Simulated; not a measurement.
# Sb4As2S4, PBEsol: a self-consistent calculation at fixed positions

Program: an electronic-structure code (development build), plane waves with its own PAW datasets. The cell is strained, with displaced atoms. It was generated, and needn't be a real material.

## Input

Lengths are in Å, energies in eV and positions fractional. Keys for the starting density, mixing and convergence are left out.

```yaml
crystal:
  lattice:
    - [0.039114, 3.958075, -0.056286]
    - [5.320792, -1.925934, 0.117106]
    - [-0.214272, 2.139179, -11.332922]
  atoms:
    - { symbol: Sb, position: [0.925326, 0.733754, 0.861945] }
    - { symbol: Sb, position: [0.054883, 0.239461, 0.188097] }
    - { symbol: Sb, position: [0.765164, 0.267258, 0.603438] }
    - { symbol: Sb, position: [0.218897, 0.784616, 0.380397] }
    - { symbol: As, position: [0.426479, 0.7484, 0.982525] }
    - { symbol: As, position: [0.575808, 0.227847, 0.038159] }
    - { symbol: S, position: [0.237193, 0.205569, 0.765683] }
    - { symbol: S, position: [0.767983, 0.871713, 0.228207] }
    - { symbol: S, position: [0.591073, 0.797165, 0.576088] }
    - { symbol: S, position: [0.33494, 0.199891, 0.417723] }
kpoints:
  mp_grid: { grid: [5, 4, 2], shift: [0.0, 0.5, 0.5] }
magnetization:
  spin_polarized: false
scf:
  occupations: { method: fermi_dirac }
  lower_state_search: "off"
hamiltonian:
  pseudopotentials: { kind: paw }
  xc: pbesol
basis:
  ecutwfc: 420
```

## Result

- Free energy: -38795.3540 eV per cell, -3879.5354 eV per atom (its zero depends on the PAW datasets)
- Energy extrapolated to zero smearing: -38795.3248 eV per cell
- Valence electrons: 114
- k-points at the start of the run: 20
- Spin: not polarised

Electrons near each atom are the smooth valence density's integral over a sphere (radii in Å: Sb 1.40, As 1.40, S 1.32). The spheres may overlap, only waves up to 11 Å⁻¹ are summed, and the values aren't ionic charges.

| Atom | Electrons |
|---|---|
| Sb 1 | 13.27 |
| Sb 2 | 13.52 |
| Sb 3 | 12.91 |
| Sb 4 | 13.12 |
| As 5 | 14.33 |
| As 6 | 14.04 |
| S 7 | 5.19 |
| S 8 | 5.70 |
| S 9 | 5.18 |
| S 10 | 5.41 |

Long-wave Fourier components of the smooth valence density, as its integral over the cell times exp(-iG·r), in electrons:

| h k l | d, Å | Re | Im |
|---|---|---|---|
| 0 0 1 | 11.296 | 12.7 | -5.42 |
| 0 0 2 | 5.648 | 13.6 | 0.62 |
| 0 1 0 | 5.337 | 9.72 | -1.18 |
| 0 1 -1 | 4.897 | 4.47 | 10.8 |
| 0 1 1 | 4.756 | -7.59 | -2.08 |
| 0 1 -2 | 3.954 | 37.5 | 5.46 |
| 0 1 2 | 3.808 | -39.3 | 6.53 |
| 0 0 3 | 3.765 | 8.21 | 6.92 |
| 1 0 1 | 3.693 | -21.7 | -0.06 |
| 1 0 0 | 3.676 | -2.29 | 0.30 |
| 1 -1 1 | 3.660 | 15.4 | 1.39 |
| 1 -1 0 | 3.614 | -13.9 | -1.28 |
| 1 0 2 | 3.365 | -7.95 | 8.96 |
| 1 -1 2 | 3.363 | -2.60 | -0.13 |

This state isn't known to be the ground state.
